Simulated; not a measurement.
# ZnNiCu2, r2SCAN: a self-consistent calculation at fixed positions

Program: an electronic-structure code (development build), plane waves with its own PAW datasets. The cell matches entry 2310325 of the Crystallography Open Database, at 0.990 times its volume per atom.

## Input

Lengths are in Å, energies in eV and positions fractional. Keys for the starting density, mixing and convergence are left out.

```yaml
crystal:
  lattice:
    - [3.62248337, 0.0, 0.0]
    - [0.0, 3.62248337, 0.0]
    - [0.0, 0.0, 3.62248337]
  atoms:
    - { symbol: Zn, position: [0.5, 0.5, 0.0] }
    - { symbol: Ni, position: [0.0, 0.0, 0.0] }
    - { symbol: Cu, position: [0.0, 0.5, 0.5] }
    - { symbol: Cu, position: [0.5, 0.0, 0.5] }
kpoints:
  mp_grid: { grid: [5, 5, 5], shift: [0.0, 0.0, 0.0] }
magnetization:
  spin_polarized: true
scf:
  occupations: { method: tetrahedron }
hamiltonian:
  pseudopotentials: { kind: paw }
  xc: r2scan
basis:
  ecutwfc: 500
```

## Result

- Free energy: -22433.8832 eV per cell, -5608.4708 eV per atom (its zero depends on the PAW datasets)
- Valence electrons: 68
- k-points at the start of the run: 18
- Spin: collinear, with every site's spin moment under 0.01 μB

Electrons near each atom are the smooth valence density's integral over a sphere (radii in Å: Zn 1.40, Ni 1.38, Cu 1.40). The spheres may overlap, only waves up to 11 Å⁻¹ are summed, and the values aren't ionic charges.

| Atom | Electrons |
|---|---|
| Zn 1 | 11.73 |
| Ni 2 | 17.86 |
| Cu 3 | 18.90 |
| Cu 4 | 18.90 |

Long-wave Fourier components of the smooth valence density, as its integral over the cell times exp(-iG·r), in electrons:

| h k l | d, Å | Re | Im |
|---|---|---|---|
| 0 0 1 | 3.623 | -7.38 | 0.00 |
| 0 1 0 | 3.623 | 5.53 | 0.00 |
| 1 0 0 | 3.623 | 5.53 | 0.00 |
| 0 1 1 | 2.562 | 4.82 | 0.00 |
| 0 1 -1 | 2.562 | 4.82 | 0.00 |
| 1 0 1 | 2.562 | 4.82 | 0.00 |
| 1 0 -1 | 2.562 | 4.82 | 0.00 |
| 1 1 0 | 2.562 | -6.72 | 0.00 |
| 1 -1 0 | 2.562 | -6.72 | 0.00 |
| 1 1 1 | 2.091 | 41.0 | 0.00 |
| 1 1 -1 | 2.091 | 41.0 | 0.00 |
| 1 -1 1 | 2.091 | 41.0 | 0.00 |
| 1 -1 -1 | 2.091 | 41.0 | 0.00 |
| 0 0 2 | 1.811 | 36.4 | 0.00 |

This state isn't known to be the ground state.
